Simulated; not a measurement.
# Cl6Cs2NaPr, PBE: a self-consistent calculation at fixed positions

Program: an electronic-structure code (development build), plane waves with its own PAW datasets. The cell is a known structure type with other elements put in, at an estimated volume. It was generated, and needn't be a real material.

## Input

Lengths are in Å, energies in eV and positions fractional. Keys for the starting density, mixing and convergence are left out.

```yaml
crystal:
  lattice:
    - [0.0, 5.396853, 5.396853]
    - [5.396853, 0.0, 5.396853]
    - [5.396853, 5.396853, 0.0]
  atoms:
    - { symbol: Cl, position: [0.75, 0.25, 0.25] }
    - { symbol: Cl, position: [0.25, 0.75, 0.25] }
    - { symbol: Cl, position: [0.25, 0.75, 0.75] }
    - { symbol: Cl, position: [0.75, 0.25, 0.75] }
    - { symbol: Cl, position: [0.25, 0.25, 0.75] }
    - { symbol: Cl, position: [0.75, 0.75, 0.25] }
    - { symbol: Cs, position: [0.25, 0.25, 0.25] }
    - { symbol: Cs, position: [0.75, 0.75, 0.75] }
    - { symbol: Na, position: [0.5, 0.5, 0.5] }
    - { symbol: Pr, position: [0.0, 0.0, 0.0], spin: 2.0 }
kpoints:
  mp_grid: { grid: [3, 3, 3], shift: [0.0, 0.0, 0.0] }
magnetization:
  spin_polarized: true
scf:
  occupations: { method: fermi_dirac }
hamiltonian:
  pseudopotentials: { kind: paw }
  xc: pbe
basis:
  ecutwfc: 420
```

## Result

- Free energy: -26260.7359 eV per cell, -2626.0736 eV per atom (its zero depends on the PAW datasets)
- Energy extrapolated to zero smearing: -26260.6384 eV per cell
- Valence electrons: 82
- k-points at the start of the run: 4
- Spin: collinear
- Total spin moment of the cell: about 2.0 μB

Electrons near each atom are the smooth valence density's integral over a sphere (radii in Å: Cl 1.28, Cs 1.40, Na 1.40, Pr 1.40). The spheres may overlap, only waves up to 11 Å⁻¹ are summed, and the values aren't ionic charges. The spin moments are the program's own, from other spheres that don't overlap.

| Atom | Electrons | Spin moment, μB |
|---|---|---|
| Cl 1 | 6.25 | -0.01 |
| Cl 2 | 6.25 | -0.01 |
| Cl 3 | 6.25 | -0.01 |
| Cl 4 | 6.25 | -0.01 |
| Cl 5 | 6.25 | -0.01 |
| Cl 6 | 6.25 | -0.01 |
| Cs 7 | 6.68 | 0.00 |
| Cs 8 | 6.68 | 0.00 |
| Na 9 | 8.33 | 0.00 |
| Pr 10 | 10.42 | 1.96 |

Long-wave Fourier components of the smooth valence density, as its integral over the cell times exp(-iG·r), in electrons:

| h k l | d, Å | Re | Im |
|---|---|---|---|
| 0 0 1 | 6.232 | 2.10 | 0.00 |
| 0 1 0 | 6.232 | 2.10 | 0.00 |
| 1 0 0 | 6.232 | 2.10 | 0.00 |
| 1 1 1 | 6.232 | 2.10 | 0.00 |
| 0 1 1 | 5.397 | 16.7 | 0.00 |
| 1 0 1 | 5.397 | 16.7 | 0.00 |
| 1 1 0 | 5.397 | 16.7 | 0.00 |
| 0 1 -1 | 3.816 | 14.1 | 0.00 |
| 1 0 -1 | 3.816 | 14.1 | 0.00 |
| 1 1 2 | 3.816 | 14.1 | 0.00 |
| 1 2 1 | 3.816 | 14.1 | 0.00 |
| 1 -1 0 | 3.816 | 14.1 | 0.00 |
| 2 1 1 | 3.816 | 14.1 | 0.00 |
| 0 1 2 | 3.254 | -0.61 | 0.00 |

This state isn't known to be the ground state. An open f shell has many self-consistent states, and a run often ends in a higher one.
